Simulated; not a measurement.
# H2Sn2Ga2Ca2, a composed functional: a self-consistent calculation at fixed positions

Program: an electronic-structure code (development build), plane waves with its own PAW datasets. The cell is a known structure type with other elements put in, at an estimated volume, with no exact symmetry. It was generated, and needn't be a real material.

## Input

Lengths are in Å, energies in eV and positions fractional. Keys for the starting density, mixing and convergence are left out.

```yaml
crystal:
  lattice:
    - [2.16679873, 3.82656305, -4.93705399]
    - [-2.16870566, 3.78964781, -0.02906134]
    - [2.29974204, 3.82728481, 4.99628042]
  atoms:
    - { symbol: H, position: [0.348829, 0.676281, 0.313871] }
    - { symbol: H, position: [0.853167, 0.675154, 0.817763] }
    - { symbol: Sn, position: [0.447251, 0.32834, 0.896769] }
    - { symbol: Sn, position: [0.948392, 0.336946, 0.393112] }
    - { symbol: Ga, position: [0.025486, 0.659192, 0.639298] }
    - { symbol: Ga, position: [0.53007, 0.662342, 0.153309] }
    - { symbol: Ca, position: [0.001563, 0.996327, 0.000786] }
    - { symbol: Ca, position: [0.502133, 0.999942, 0.510635] }
kpoints:
  mp_grid: { grid: [3, 5, 3], shift: [0.0, 0.0, 0.0] }
magnetization:
  spin_polarized: false
scf:
  occupations: { method: fermi_dirac }
  lower_state_search: "off"
hamiltonian:
  pseudopotentials: { kind: paw }
  xc: { exchange: rpw86, correlation: none }
basis:
  ecutwfc: 420
```

## Result

- Free energy: -23205.6267 eV per cell, -2900.7033 eV per atom (its zero depends on the PAW datasets)
- Energy extrapolated to zero smearing: -23205.6221 eV per cell
- Valence electrons: 76
- k-points at the start of the run: 23
- Spin: not polarised

Electrons near each atom are the smooth valence density's integral over a sphere (radii in Å: H 0.66, Sn 1.40, Ga 1.40, Ca 1.40). The spheres may overlap, only waves up to 11 Å⁻¹ are summed, and the values aren't ionic charges.

| Atom | Electrons |
|---|---|
| H 1 | 0.70 |
| H 2 | 0.69 |
| Sn 3 | 12.42 |
| Sn 4 | 12.45 |
| Ga 5 | 12.23 |
| Ga 6 | 12.25 |
| Ca 7 | 8.39 |
| Ca 8 | 8.40 |

Long-wave Fourier components of the smooth valence density, as its integral over the cell times exp(-iG·r), in electrons:

| h k l | d, Å | Re | Im |
|---|---|---|---|
| 0 0 1 | 6.143 | -0.59 | -0.33 |
| 1 0 0 | 6.006 | 0.10 | 0.27 |
| 1 0 -1 | 4.965 | -20.6 | -7.79 |
| 1 1 0 | 4.017 | -1.07 | 0.14 |
| 0 1 1 | 3.977 | 1.36 | 0.25 |
| 1 0 1 | 3.838 | -7.93 | 2.49 |
| 1 1 1 | 3.808 | -7.05 | -1.86 |
| 0 1 0 | 3.782 | -8.20 | 1.89 |
| 0 0 2 | 3.071 | 9.53 | -1.21 |
| 1 0 -2 | 3.066 | 1.05 | -0.80 |
| 1 1 -1 | 3.043 | 41.1 | 7.86 |
| 2 1 0 | 3.022 | 8.48 | 0.37 |
| 0 1 2 | 3.021 | 39.9 | -8.17 |
| 2 0 -1 | 3.014 | -0.14 | 0.21 |

This state isn't known to be the ground state.
